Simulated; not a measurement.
# F6K2Ir, BLYP: a self-consistent calculation at fixed positions

Program: an electronic-structure code (development build), plane waves with its own PAW datasets. The cell matches entry 1531415 of the Crystallography Open Database, at 0.991 times its volume per atom.

## Input

Lengths are in Å, energies in eV and positions fractional. Keys for the starting density, mixing and convergence are left out.

```yaml
crystal:
  lattice:
    - [5.771541, 0.0, 0.0]
    - [-2.88577, 4.998303, 0.0]
    - [0.0, 0.0, 4.636734]
  atoms:
    - { symbol: F, position: [0.1626, 0.8374, 0.226] }
    - { symbol: F, position: [0.1626, 0.3252, 0.226] }
    - { symbol: F, position: [0.6748, 0.8374, 0.226] }
    - { symbol: F, position: [0.8374, 0.1626, 0.774] }
    - { symbol: F, position: [0.3252, 0.1626, 0.774] }
    - { symbol: F, position: [0.8374, 0.6748, 0.774] }
    - { symbol: K, position: [0.3333, 0.6667, 0.7088] }
    - { symbol: K, position: [0.6667, 0.3333, 0.2912] }
    - { symbol: Ir, position: [0.0, 0.0, 0.0] }
kpoints:
  mp_grid: { grid: [4, 4, 4], shift: [0.0, 0.0, 0.0] }
magnetization:
  spin_polarized: false
scf:
  occupations: { method: fermi_dirac, width: 0.0394 }
  lower_state_search: "off"
hamiltonian:
  pseudopotentials: { kind: paw }
  xc: blyp
basis:
  ecutwfc: 420
```

## Result

- Free energy: -19916.1507 eV per cell, -2212.9056 eV per atom (its zero depends on the PAW datasets)
- Energy extrapolated to zero smearing: -19916.1134 eV per cell
- Valence electrons: 77
- k-points at the start of the run: 24
- Spin: not polarised

Electrons near each atom are the smooth valence density's integral over a sphere (radii in Å: F 0.96, K 1.40, Ir 1.40). The spheres may overlap, only waves up to 11 Å⁻¹ are summed, and the values aren't ionic charges.

| Atom | Electrons |
|---|---|
| F 1 | 6.72 |
| F 2 | 6.72 |
| F 3 | 6.72 |
| F 4 | 6.72 |
| F 5 | 6.72 |
| F 6 | 6.72 |
| K 7 | 7.82 |
| K 8 | 7.82 |
| Ir 9 | 16.61 |

Long-wave Fourier components of the smooth valence density, as its integral over the cell times exp(-iG·r), in electrons:

| h k l | d, Å | Re | Im |
|---|---|---|---|
| 0 1 0 | 4.998 | 14.1 | 0.00 |
| 1 0 0 | 4.998 | 14.1 | 0.00 |
| 1 -1 0 | 4.998 | 14.1 | 0.00 |
| 0 0 1 | 4.637 | 15.3 | 0.00 |
| 0 1 1 | 3.399 | 13.2 | 0.00 |
| 0 1 -1 | 3.399 | 13.2 | 0.00 |
| 1 0 1 | 3.399 | 13.2 | 0.00 |
| 1 0 -1 | 3.399 | 13.2 | 0.00 |
| 1 -1 1 | 3.399 | 13.2 | 0.00 |
| 1 -1 -1 | 3.399 | 13.2 | 0.00 |
| 1 1 0 | 2.886 | 8.43 | 0.00 |
| 1 -2 0 | 2.886 | 8.43 | 0.00 |
| 2 -1 0 | 2.886 | 8.43 | 0.00 |
| 0 2 0 | 2.499 | -10.7 | 0.00 |

This state isn't known to be the ground state.
